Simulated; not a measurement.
# Ba2F2Zn2Sb2, r2SCAN: a self-consistent calculation at fixed positions

Program: an electronic-structure code (development build), plane waves with its own PAW datasets. The cell is strained, with displaced atoms. It was generated, and needn't be a real material.

## Input

Lengths are in Å, energies in eV and positions fractional. Keys for the starting density, mixing and convergence are left out.

```yaml
crystal:
  lattice:
    - [4.205538, -0.167315, 0.053554]
    - [-0.167315, 4.476468, -0.130203]
    - [0.117994, -0.286873, 9.578048]
  atoms:
    - { symbol: Ba, position: [0.760886, 0.754668, 0.351033] }
    - { symbol: Ba, position: [0.248087, 0.236575, 0.646832] }
    - { symbol: F, position: [0.258397, 0.761241, 0.50097] }
    - { symbol: F, position: [0.744117, 0.243743, 0.50665] }
    - { symbol: Zn, position: [0.243036, 0.735073, 0.991997] }
    - { symbol: Zn, position: [0.745649, 0.24793, 0.001917] }
    - { symbol: Sb, position: [0.232205, 0.243548, 0.172856] }
    - { symbol: Sb, position: [0.756012, 0.749243, 0.842021] }
kpoints:
  mp_grid: { grid: [4, 4, 2], shift: [0.0, 0.0, 0.5] }
magnetization:
  spin_polarized: false
scf:
  occupations: { method: fermi_dirac }
  lower_state_search: "off"
hamiltonian:
  pseudopotentials: { kind: paw }
  xc: r2scan
basis:
  ecutwfc: 500
```

## Result

- Free energy: -33207.5960 eV per cell, -4150.9495 eV per atom (its zero depends on the PAW datasets)
- Energy extrapolated to zero smearing: -33207.5848 eV per cell
- Valence electrons: 88
- k-points at the start of the run: 16
- Spin: not polarised

Electrons near each atom are the smooth valence density's integral over a sphere (radii in Å: Ba 1.40, F 0.96, Zn 1.40, Sb 1.40). The spheres may overlap, only waves up to 11 Å⁻¹ are summed, and the values aren't ionic charges.

| Atom | Electrons |
|---|---|
| Ba 1 | 7.39 |
| Ba 2 | 7.40 |
| F 3 | 6.76 |
| F 4 | 6.76 |
| Zn 5 | 11.33 |
| Zn 6 | 11.30 |
| Sb 7 | 13.31 |
| Sb 8 | 13.39 |

Long-wave Fourier components of the smooth valence density, as its integral over the cell times exp(-iG·r), in electrons:

| h k l | d, Å | Re | Im |
|---|---|---|---|
| 0 0 1 | 9.564 | 13.1 | 0.01 |
| 0 0 2 | 4.782 | 18.0 | 1.18 |
| 0 1 0 | 4.461 | 0.94 | -0.03 |
| 1 0 0 | 4.196 | 1.74 | 0.06 |
| 0 1 -1 | 4.135 | 9.39 | 1.15 |
| 0 1 1 | 3.956 | -12.6 | 0.63 |
| 1 0 1 | 3.873 | -8.87 | 0.03 |
| 1 0 -1 | 3.812 | 11.3 | 1.89 |
| 0 1 -2 | 3.360 | 26.1 | 2.10 |
| 1 0 2 | 3.188 | -23.3 | 1.17 |
| 0 0 3 | 3.188 | -5.45 | 4.58 |
| 1 -1 0 | 3.179 | -2.49 | 0.08 |
| 0 1 2 | 3.172 | -25.3 | 0.68 |
| 1 0 -2 | 3.120 | 20.3 | 1.68 |

This state isn't known to be the ground state.
